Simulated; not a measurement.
# Re2, PBE with spin-orbit coupling: a self-consistent calculation at fixed positions

Program: an electronic-structure code (development build), plane waves with its own PAW datasets. The cell matches entry 9008512 of the Crystallography Open Database, at 1.034 times its volume per atom.

## Input

Lengths are in Å, energies in eV and positions fractional. Keys for the starting density, mixing and convergence are left out.

```yaml
crystal:
  lattice:
    - [2.79193952, 0.0, 0.0]
    - [-1.39596976, 2.41788758, 0.0]
    - [0.0, 0.0, 4.50848477]
  atoms:
    - { symbol: Re, position: [0.33333, 0.66667, 0.25], spin: 2, spin_axis: [0.0, 0.0, 1.0] }
    - { symbol: Re, position: [0.66666, 0.33333, 0.75], spin: 2, spin_axis: [0.0, 0.0, 1.0] }
kpoints:
  mp_grid: { grid: [7, 7, 4], shift: [0.0, 0.0, 0.5] }
magnetization:
  noncollinear: true
  spin_orbit: true
scf:
  occupations: { method: fermi_dirac }
hamiltonian:
  pseudopotentials: { kind: paw_fr }
  xc: pbe
basis:
  ecutwfc: 420
```

## Result

- Free energy: -21790.0457 eV per cell, -10895.0229 eV per atom (its zero depends on the PAW datasets)
- Energy extrapolated to zero smearing: -21790.0280 eV per cell
- Valence electrons: 30
- k-points at the start of the run: 16
- Spin: spinor wavefunctions, with every site's spin moment under 0.01 μB

Electrons near each atom are the smooth valence density's integral over a sphere (radii in Å: Re 1.40). The spheres may overlap, only waves up to 11 Å⁻¹ are summed, and the values aren't ionic charges.

| Atom | Electrons |
|---|---|
| Re 1 | 13.86 |
| Re 2 | 13.86 |

Long-wave Fourier components of the smooth valence density, as its integral over the cell times exp(-iG·r), in electrons:

| h k l | d, Å | Re | Im |
|---|---|---|---|
| 0 1 0 | 2.418 | -6.20 | 0.00 |
| 1 0 0 | 2.418 | -6.20 | 0.00 |
| 1 -1 0 | 2.418 | -6.20 | 0.00 |
| 0 0 2 | 2.254 | -11.1 | 0.00 |
| 0 1 1 | 2.131 | 8.75 | 0.00 |
| 0 1 -1 | 2.131 | -8.75 | 0.00 |
| 1 0 1 | 2.131 | -8.75 | 0.00 |
| 1 0 -1 | 2.131 | 8.75 | 0.00 |
| 1 -1 1 | 2.131 | 8.75 | 0.00 |
| 1 -1 -1 | 2.131 | -8.75 | 0.00 |
| 0 1 2 | 1.649 | 2.96 | 0.00 |
| 0 1 -2 | 1.649 | 2.96 | 0.00 |
| 1 0 2 | 1.649 | 2.96 | 0.00 |
| 1 0 -2 | 1.649 | 2.96 | 0.00 |

This state isn't known to be the ground state.
